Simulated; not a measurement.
# La2Ge4Si2LiF3KMn, a composed functional: a self-consistent calculation at fixed positions

Program: an electronic-structure code (development build), plane waves with its own PAW datasets. The cell is a stack of two films. It was generated, and needn't be a real material.

## Input

Lengths are in Å, energies in eV and positions fractional. Keys for the starting density, mixing and convergence are left out.

```yaml
crystal:
  lattice:
    - [4.137147, 0.03642, -0.09345]
    - [-0.0374, -4.249348, 0.004664]
    - [-0.345536, -0.016794, 16.309954]
  atoms:
    - { symbol: La, position: [0.630033, 0.373651, 0.311824] }
    - { symbol: La, position: [0.143555, 0.372011, 0.074432] }
    - { symbol: Ge, position: [0.640559, 0.873239, 0.464394] }
    - { symbol: Ge, position: [0.633573, 0.859289, 0.616222] }
    - { symbol: Ge, position: [0.136331, 0.366026, 0.62047] }
    - { symbol: Ge, position: [0.146485, 0.368845, 0.463654] }
    - { symbol: Si, position: [0.625516, 0.870559, 0.143545] }
    - { symbol: Si, position: [0.136476, 0.863723, 0.243405] }
    - { symbol: Li, position: [0.626041, 0.367516, 0.542404] }
    - { symbol: F, position: [0.300157, 0.700772, 0.76359] }
    - { symbol: F, position: [0.304606, 0.190925, 0.898251] }
    - { symbol: F, position: [0.802118, 0.689703, 0.901133] }
    - { symbol: K, position: [0.79594, 0.189777, 0.766806] }
    - { symbol: Mn, position: [0.301841, 0.697707, 0.900329] }
kpoints:
  mp_grid: { grid: [4, 4, 2], shift: [0.0, 0.5, 0.5] }
magnetization:
  spin_polarized: false
scf:
  occupations: { method: fermi_dirac, width: 0.1106 }
  lower_state_search: "off"
hamiltonian:
  pseudopotentials: { kind: paw }
  xc: { exchange: rpbe, correlation: lda }
basis:
  ecutwfc: 420
```

## Result

- Free energy: -39463.9577 eV per cell, -2818.8541 eV per atom (its zero depends on the PAW datasets)
- Energy extrapolated to zero smearing: -39463.7118 eV per cell
- Valence electrons: 134
- k-points at the start of the run: 16
- Spin: not polarised

Electrons near each atom are the smooth valence density's integral over a sphere (radii in Å: La 1.40, Ge 1.40, Si 1.40, Li 1.40, F 0.96, K 1.40, Mn 1.40). The spheres may overlap, only waves up to 11 Å⁻¹ are summed, and the values aren't ionic charges.

| Atom | Electrons |
|---|---|
| La 1 | 8.24 |
| La 2 | 8.19 |
| Ge 3 | 12.96 |
| Ge 4 | 12.91 |
| Ge 5 | 12.85 |
| Ge 6 | 12.96 |
| Si 7 | 3.24 |
| Si 8 | 3.24 |
| Li 9 | 3.65 |
| F 10 | 6.68 |
| F 11 | 6.71 |
| F 12 | 6.71 |
| K 13 | 7.87 |
| Mn 14 | 14.19 |

Long-wave Fourier components of the smooth valence density, as its integral over the cell times exp(-iG·r), in electrons:

| h k l | d, Å | Re | Im |
|---|---|---|---|
| 0 0 1 | 16.298 | -17.3 | 24.4 |
| 0 0 2 | 8.149 | 16.7 | 8.52 |
| 0 0 3 | 5.433 | -12.4 | 14.4 |
| 0 1 0 | 4.249 | -11.1 | 4.11 |
| 1 0 0 | 4.134 | -6.77 | -10.4 |
| 0 1 1 | 4.113 | -12.6 | 10.2 |
| 0 1 -1 | 4.110 | 6.67 | 8.63 |
| 0 0 4 | 4.074 | -16.8 | 11.1 |
| 1 0 -1 | 4.049 | -4.88 | -14.5 |
| 1 0 1 | 3.966 | 10.6 | -16.1 |
| 0 1 2 | 3.770 | -12.9 | -2.05 |
| 0 1 -2 | 3.765 | 6.32 | 4.42 |
| 1 0 -2 | 3.753 | -5.19 | 1.04 |
| 1 0 2 | 3.623 | 6.68 | -12.4 |

This state isn't known to be the ground state.
